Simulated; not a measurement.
# V2Rb2Br6, PBE: a self-consistent calculation at fixed positions

Program: an electronic-structure code (development build), plane waves with its own PAW datasets. The cell is strained, with displaced atoms. It was generated, and needn't be a real material.

## Input

Lengths are in Å, energies in eV and positions fractional. Keys for the starting density, mixing and convergence are left out.

```yaml
crystal:
  lattice:
    - [7.225456, 0.066392, 0.032102]
    - [-3.555231, 6.370115, -0.03377]
    - [0.027213, -0.017345, 6.165062]
  atoms:
    - { symbol: V, position: [0.991224, 0.005943, 0.019147] }
    - { symbol: V, position: [0.00361, 0.022893, 0.5154] }
    - { symbol: Rb, position: [0.325831, 0.682996, 0.76895] }
    - { symbol: Rb, position: [0.678145, 0.321226, 0.247019] }
    - { symbol: Br, position: [0.194604, 0.368977, 0.233042] }
    - { symbol: Br, position: [0.842382, 0.17121, 0.765098] }
    - { symbol: Br, position: [0.666355, 0.806341, 0.222729] }
    - { symbol: Br, position: [0.82522, 0.658662, 0.756348] }
    - { symbol: Br, position: [0.176839, 0.857213, 0.235961] }
    - { symbol: Br, position: [0.350899, 0.164531, 0.750671] }
kpoints:
  mp_grid: { grid: [3, 3, 3], shift: [0.5, 0.5, 0.5] }
magnetization:
  spin_polarized: false
scf:
  occupations: { method: fermi_dirac }
  lower_state_search: "off"
hamiltonian:
  pseudopotentials: { kind: paw }
  xc: pbe
basis:
  ecutwfc: 420
```

## Result

- Free energy: -29068.0669 eV per cell, -2906.8067 eV per atom (its zero depends on the PAW datasets)
- Energy extrapolated to zero smearing: -29067.8000 eV per cell
- Valence electrons: 86
- k-points at the start of the run: 14
- Spin: not polarised

Electrons near each atom are the smooth valence density's integral over a sphere (radii in Å: V 1.40, Rb 1.40, Br 1.40). The spheres may overlap, only waves up to 11 Å⁻¹ are summed, and the values aren't ionic charges.

| Atom | Electrons |
|---|---|
| V 1 | 12.07 |
| V 2 | 11.88 |
| Rb 3 | 7.45 |
| Rb 4 | 7.44 |
| Br 5 | 6.10 |
| Br 6 | 6.19 |
| Br 7 | 6.15 |
| Br 8 | 6.09 |
| Br 9 | 6.15 |
| Br 10 | 6.11 |

Long-wave Fourier components of the smooth valence density, as its integral over the cell times exp(-iG·r), in electrons:

| h k l | d, Å | Re | Im |
|---|---|---|---|
| 0 1 0 | 6.402 | 21.1 | -1.48 |
| 1 0 0 | 6.342 | 20.5 | 0.12 |
| 1 -1 0 | 6.244 | 20.1 | 1.51 |
| 0 0 1 | 6.165 | 3.85 | -0.21 |
| 0 1 -1 | 4.454 | 2.06 | 1.49 |
| 1 0 1 | 4.431 | 1.77 | 0.82 |
| 0 1 1 | 4.428 | -1.95 | 2.73 |
| 1 -1 1 | 4.410 | -1.60 | -0.26 |
| 1 0 -1 | 4.409 | -2.05 | 0.46 |
| 1 -1 -1 | 4.364 | 1.50 | 2.42 |
| 1 1 0 | 3.704 | 21.5 | -1.97 |
| 1 -2 0 | 3.646 | 20.5 | 0.31 |
| 2 -1 0 | 3.612 | 20.9 | 3.72 |
| 0 2 0 | 3.201 | 3.30 | -2.97 |

This state isn't known to be the ground state.
